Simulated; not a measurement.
# Sr4O6Cl2Mn2Fe, r2SCAN +U: a self-consistent calculation at fixed positions

Program: an electronic-structure code (development build), plane waves with its own PAW datasets. The cell is a crystal's, with a point defect. It was generated, and needn't be a real material.

## Input

Lengths are in Å, energies in eV and positions fractional. Keys for the starting density, mixing and convergence are left out.

```yaml
crystal:
  lattice:
    - [3.814263, -0.015385, 0.003686]
    - [-0.015385, 3.793105, 0.000616]
    - [0.01414, 0.002364, 14.645379]
  atoms:
    - { symbol: Sr, position: [0.241395, 0.241995, 0.347522], spin: 0.0 }
    - { symbol: Sr, position: [0.742105, 0.756849, 0.645901], spin: 0.0 }
    - { symbol: O, position: [0.69799, 0.289429, 0.225787], spin: 0.0 }
    - { symbol: O, position: [0.276244, 0.759897, 0.229095], spin: 0.0 }
    - { symbol: O, position: [0.303892, 0.755223, 0.774789], spin: 0.0 }
    - { symbol: O, position: [0.728707, 0.269902, 0.761622], spin: 0.0 }
    - { symbol: Cl, position: [0.702936, 0.782546, 0.43411], spin: 0.0 }
    - { symbol: Cl, position: [0.327657, 0.244242, 0.576019], spin: 0.0 }
    - { symbol: O, position: [0.747673, 0.710645, 0.063291], spin: 0.0 }
    - { symbol: O, position: [0.264013, 0.210834, 0.945843], spin: 0.0 }
    - { symbol: Sr, position: [0.227114, 0.244349, 0.082983], spin: 0.0 }
    - { symbol: Sr, position: [0.708004, 0.785927, 0.919733], spin: 0.0 }
    - { symbol: Mn, position: [0.815405, 0.706018, 0.208675], spin: -4.5 }
    - { symbol: Mn, position: [0.248804, 0.229806, 0.803218], spin: -4.5 }
    - { symbol: Fe, position: [0.231941, 0.811778, 0.494829], spin: 4.0 }
kpoints:
  mp_grid: { grid: [5, 5, 2], shift: [0.5, 0.5, 0.5] }
magnetization:
  spin_polarized: true
scf:
  occupations: { method: fermi_dirac, width: 0.0147 }
hamiltonian:
  pseudopotentials: { kind: paw }
  xc: r2scan
  hubbard:
    projectors: all-electron-ortho-atomic
    sites:
      - { species: Fe, l: d, u_eff: 6.47 }
      - { species: Mn, l: d, u_eff: 6.04 }
total_charge: -1
basis:
  ecutwfc: 500
```

## Result

- Free energy: -32086.5423 eV per cell, -2139.1028 eV per atom (its zero depends on the PAW datasets)
- Energy extrapolated to zero smearing: -32086.5402 eV per cell
- Valence electrons: 137
- k-points at the start of the run: 25
- Spin: collinear
- Total spin moment of the cell: about -7.0 μB

Electrons near each atom are the smooth valence density's integral over a sphere (radii in Å: Sr 1.40, O 0.95, Cl 1.28, Mn 1.40, Fe 1.40). The spheres may overlap, only waves up to 11 Å⁻¹ are summed, and the values aren't ionic charges. The spin moments are the program's own, from other spheres that don't overlap.

| Atom | Electrons | Spin moment, μB |
|---|---|---|
| Sr 1 | 8.22 | 0.01 |
| Sr 2 | 8.24 | -0.01 |
| O 3 | 5.88 | 0.03 |
| O 4 | 5.81 | 0.03 |
| O 5 | 5.78 | 0.07 |
| O 6 | 5.75 | 0.06 |
| Cl 7 | 6.71 | -0.01 |
| Cl 8 | 6.62 | 0.01 |
| O 9 | 5.75 | -0.05 |
| O 10 | 5.81 | -0.04 |
| Sr 11 | 8.39 | 0.00 |
| Sr 12 | 8.32 | 0.00 |
| Mn 13 | 15.73 | -3.29 |
| Mn 14 | 14.98 | -3.73 |
| Fe 15 | 16.82 | 1.58 |

Long-wave Fourier components of the smooth valence density, as its integral over the cell times exp(-iG·r), in electrons:

| h k l | d, Å | Re | Im |
|---|---|---|---|
| 0 0 1 | 14.645 | 0.20 | -1.08 |
| 0 0 2 | 7.323 | -10.3 | 0.65 |
| 0 0 3 | 4.882 | -25.5 | 1.10 |
| 1 0 0 | 3.814 | -3.48 | -13.7 |
| 0 1 0 | 3.793 | 5.02 | 11.7 |
| 1 0 1 | 3.693 | 13.3 | 4.17 |
| 1 0 -1 | 3.689 | -11.2 | 17.1 |
| 0 1 1 | 3.672 | 9.00 | -7.13 |
| 0 1 -1 | 3.672 | -19.6 | -18.7 |
| 0 0 4 | 3.661 | 23.3 | 0.86 |
| 1 0 2 | 3.385 | 14.7 | -14.7 |
| 1 0 -2 | 3.380 | -16.2 | -9.14 |
| 0 1 2 | 3.369 | 20.3 | 17.2 |
| 0 1 -2 | 3.368 | -2.67 | 5.37 |

This state isn't known to be the ground state.
